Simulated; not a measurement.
# Te2Au3Ba, PBE: a self-consistent calculation at fixed positions

Program: an electronic-structure code (development build), plane waves with its own PAW datasets. The cell is a known structure type with other elements put in, at an estimated volume. It was generated, and needn't be a real material.

## Input

Lengths are in Å, energies in eV and positions fractional. Keys for the starting density, mixing and convergence are left out.

```yaml
crystal:
  lattice:
    - [6.436704, 0.0, 0.0]
    - [-3.218352, 5.574353, 0.0]
    - [0.0, 0.0, 5.33403]
  atoms:
    - { symbol: Te, position: [0.6667, 0.3333, 0.3121] }
    - { symbol: Te, position: [0.3333, 0.6667, 0.6879] }
    - { symbol: Au, position: [0.5, 0.0, 0.0] }
    - { symbol: Au, position: [0.0, 0.5, 0.0] }
    - { symbol: Au, position: [0.5, 0.5, 0.0] }
    - { symbol: Ba, position: [0.0, 0.0, 0.5] }
kpoints:
  mp_grid: { grid: [3, 3, 4], shift: [0.0, 0.0, 0.0] }
magnetization:
  spin_polarized: false
scf:
  occupations: { method: fermi_dirac, width: 0.0806 }
  lower_state_search: "off"
hamiltonian:
  pseudopotentials: { kind: paw }
  xc: pbe
basis:
  ecutwfc: 420
```

## Result

- Free energy: -59359.1401 eV per cell, -9893.1900 eV per atom (its zero depends on the PAW datasets)
- Energy extrapolated to zero smearing: -59359.1189 eV per cell
- Valence electrons: 99
- k-points at the start of the run: 14
- Spin: not polarised

Electrons near each atom are the smooth valence density's integral over a sphere (radii in Å: Te 1.40, Au 1.40, Ba 1.40). The spheres may overlap, only waves up to 11 Å⁻¹ are summed, and the values aren't ionic charges.

| Atom | Electrons |
|---|---|
| Te 1 | 14.40 |
| Te 2 | 14.40 |
| Au 3 | 17.96 |
| Au 4 | 17.96 |
| Au 5 | 17.96 |
| Ba 6 | 7.28 |

Long-wave Fourier components of the smooth valence density, as its integral over the cell times exp(-iG·r), in electrons:

| h k l | d, Å | Re | Im |
|---|---|---|---|
| 0 1 0 | 5.574 | -23.0 | 0.00 |
| 1 0 0 | 5.574 | -23.0 | 0.00 |
| 1 -1 0 | 5.574 | -23.0 | 0.00 |
| 0 0 1 | 5.334 | 31.9 | 0.00 |
| 0 1 1 | 3.854 | -32.5 | 0.00 |
| 0 1 -1 | 3.854 | 3.43 | 0.00 |
| 1 0 1 | 3.854 | 3.43 | 0.00 |
| 1 0 -1 | 3.854 | -32.5 | 0.00 |
| 1 -1 1 | 3.854 | -32.5 | 0.00 |
| 1 -1 -1 | 3.854 | 3.43 | 0.00 |
| 1 1 0 | 3.218 | 11.2 | 0.00 |
| 1 -2 0 | 3.218 | 11.2 | 0.00 |
| 2 -1 0 | 3.218 | 11.2 | 0.00 |
| 0 2 0 | 2.787 | 27.0 | 0.00 |

This state isn't known to be the ground state.
